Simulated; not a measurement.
# I2Li2O4H7, r2SCAN: a self-consistent calculation at fixed positions

Program: an electronic-structure code (development build), plane waves with its own PAW datasets. The cell is a crystal's, with a point defect. It was generated, and needn't be a real material.

## Input

Lengths are in Å, energies in eV and positions fractional. Keys for the starting density, mixing and convergence are left out.

```yaml
crystal:
  lattice:
    - [5.400924, -0.094773, 0.0216]
    - [2.535729, 6.09766, -0.111322]
    - [1.083701, 2.874833, 6.038686]
  atoms:
    - { symbol: I, position: [0.249706, 0.132187, 0.218529] }
    - { symbol: I, position: [0.743435, 0.86749, 0.77701] }
    - { symbol: Li, position: [0.304851, 0.406468, 0.488056] }
    - { symbol: Li, position: [0.694532, 0.594669, 0.519662] }
    - { symbol: O, position: [0.9791, 0.710658, 0.296536] }
    - { symbol: O, position: [0.009277, 0.281573, 0.712634] }
    - { symbol: O, position: [0.610986, 0.489854, 0.308934] }
    - { symbol: O, position: [0.386021, 0.519759, 0.695787] }
    - { symbol: H, position: [0.998972, 0.706499, 0.176221] }
    - { symbol: H, position: [0.007083, 0.28643, 0.851643] }
    - { symbol: H, position: [0.080339, 0.825606, 0.276388] }
    - { symbol: H, position: [0.918006, 0.179055, 0.727193] }
    - { symbol: H, position: [0.567069, 0.622222, 0.162623] }
    - { symbol: H, position: [0.738084, 0.370244, 0.257766] }
    - { symbol: H, position: [0.266513, 0.63268, 0.734324] }
kpoints:
  mp_grid: { grid: [4, 3, 3], shift: [0.5, 0.5, 0.0] }
magnetization:
  spin_polarized: false
scf:
  occupations: { method: fermi_dirac, width: 0.0182 }
  lower_state_search: "off"
hamiltonian:
  pseudopotentials: { kind: paw }
  xc: r2scan
basis:
  ecutwfc: 500
```

## Result

- Free energy: -17856.2808 eV per cell, -1190.4187 eV per atom (its zero depends on the PAW datasets)
- Energy extrapolated to zero smearing: -17856.2731 eV per cell
- Valence electrons: 71
- k-points at the start of the run: 18
- Spin: not polarised

Electrons near each atom are the smooth valence density's integral over a sphere (radii in Å: I 1.40, Li 1.40, O 0.95, H 0.66). The spheres may overlap, only waves up to 11 Å⁻¹ are summed, and the values aren't ionic charges.

| Atom | Electrons |
|---|---|
| I 1 | 15.04 |
| I 2 | 15.09 |
| Li 3 | 3.06 |
| Li 4 | 3.16 |
| O 5 | 6.12 |
| O 6 | 6.07 |
| O 7 | 6.01 |
| O 8 | 5.83 |
| H 9 | 1.55 |
| H 10 | 1.08 |
| H 11 | 0.88 |
| H 12 | 1.13 |
| H 13 | 1.01 |
| H 14 | 0.99 |
| H 15 | 1.26 |

Long-wave Fourier components of the smooth valence density, as its integral over the cell times exp(-iG·r), in electrons:

| h k l | d, Å | Re | Im |
|---|---|---|---|
| 0 0 1 | 6.090 | -5.65 | -0.19 |
| 0 1 0 | 5.590 | 0.35 | 0.86 |
| 0 1 1 | 5.375 | 2.05 | -0.08 |
| 1 0 0 | 5.024 | 2.30 | 0.56 |
| 1 1 0 | 4.582 | -13.6 | -1.40 |
| 1 1 1 | 4.444 | -17.1 | -0.67 |
| 1 0 -1 | 3.887 | 17.8 | -0.15 |
| 1 0 1 | 3.864 | -14.6 | -0.43 |
| 0 1 -1 | 3.465 | 16.6 | -0.95 |
| 0 1 2 | 3.312 | -15.7 | -0.69 |
| 1 -1 0 | 3.234 | 23.7 | 0.83 |
| 1 -1 -1 | 3.197 | 30.1 | 1.05 |
| 1 2 1 | 3.190 | 0.60 | -0.58 |
| 1 1 -1 | 3.186 | 5.26 | -0.89 |

This state isn't known to be the ground state.
